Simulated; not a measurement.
# Ga3Au3La3, PBE: a self-consistent calculation at fixed positions

Program: an electronic-structure code (development build), plane waves with its own PAW datasets. The cell is a known structure type with other elements put in, at an estimated volume. It was generated, and needn't be a real material.

## Input

Lengths are in Å, energies in eV and positions fractional. Keys for the starting density, mixing and convergence are left out.

```yaml
crystal:
  lattice:
    - [7.647304, 0.0, 0.0]
    - [-3.823652, 6.622764, 0.0]
    - [0.0, 0.0, 4.62339]
  atoms:
    - { symbol: Ga, position: [0.3333, 0.6667, 0.5] }
    - { symbol: Ga, position: [0.6667, 0.3333, 0.5] }
    - { symbol: Ga, position: [0.0, 0.0, 0.0] }
    - { symbol: Au, position: [0.2415, 0.0, 0.5] }
    - { symbol: Au, position: [0.7585, 0.7585, 0.5] }
    - { symbol: Au, position: [0.0, 0.2415, 0.5] }
    - { symbol: La, position: [0.57829, 0.0, 0.0] }
    - { symbol: La, position: [0.42171, 0.42171, 0.0] }
    - { symbol: La, position: [0.0, 0.57829, 0.0] }
kpoints:
  mp_grid: { grid: [3, 3, 4], shift: [0.0, 0.0, 0.0] }
magnetization:
  spin_polarized: false
scf:
  occupations: { method: fermi_dirac, width: 0.0955 }
  lower_state_search: "off"
hamiltonian:
  pseudopotentials: { kind: paw }
  xc: pbe
basis:
  ecutwfc: 420
```

## Result

- Free energy: -69552.9733 eV per cell, -7728.1081 eV per atom (its zero depends on the PAW datasets)
- Energy extrapolated to zero smearing: -69552.8587 eV per cell
- Valence electrons: 129
- k-points at the start of the run: 12
- Spin: not polarised

Electrons near each atom are the smooth valence density's integral over a sphere (radii in Å: Ga 1.40, Au 1.40, La 1.40). The spheres may overlap, only waves up to 11 Å⁻¹ are summed, and the values aren't ionic charges.

| Atom | Electrons |
|---|---|
| Ga 1 | 11.93 |
| Ga 2 | 11.93 |
| Ga 3 | 11.84 |
| Au 4 | 17.71 |
| Au 5 | 17.71 |
| Au 6 | 17.71 |
| La 7 | 8.16 |
| La 8 | 8.16 |
| La 9 | 8.16 |

Long-wave Fourier components of the smooth valence density, as the integral over the cell of the density times exp(-iG·r), in electrons:

| h k l | d, Å | Re | Im |
|---|---|---|---|
| 0 1 0 | 6.623 | 12.3 | 0.00 |
| 1 0 0 | 6.623 | 12.3 | 0.00 |
| 1 -1 0 | 6.623 | 12.3 | 0.00 |
| 0 0 1 | 4.623 | -36.6 | 0.00 |
| 1 1 0 | 3.824 | 11.5 | -16.6 |
| 1 -2 0 | 3.824 | 11.5 | -16.6 |
| 2 -1 0 | 3.824 | 11.5 | 16.6 |
| 0 1 1 | 3.791 | 0.69 | 0.00 |
| 0 1 -1 | 3.791 | 0.69 | 0.00 |
| 1 0 1 | 3.791 | 0.69 | 0.00 |
| 1 0 -1 | 3.791 | 0.69 | 0.00 |
| 1 -1 1 | 3.791 | 0.70 | 0.00 |
| 1 -1 -1 | 3.791 | 0.70 | 0.00 |
| 0 2 0 | 3.311 | -2.99 | 0.00 |

This state isn't known to be the ground state.
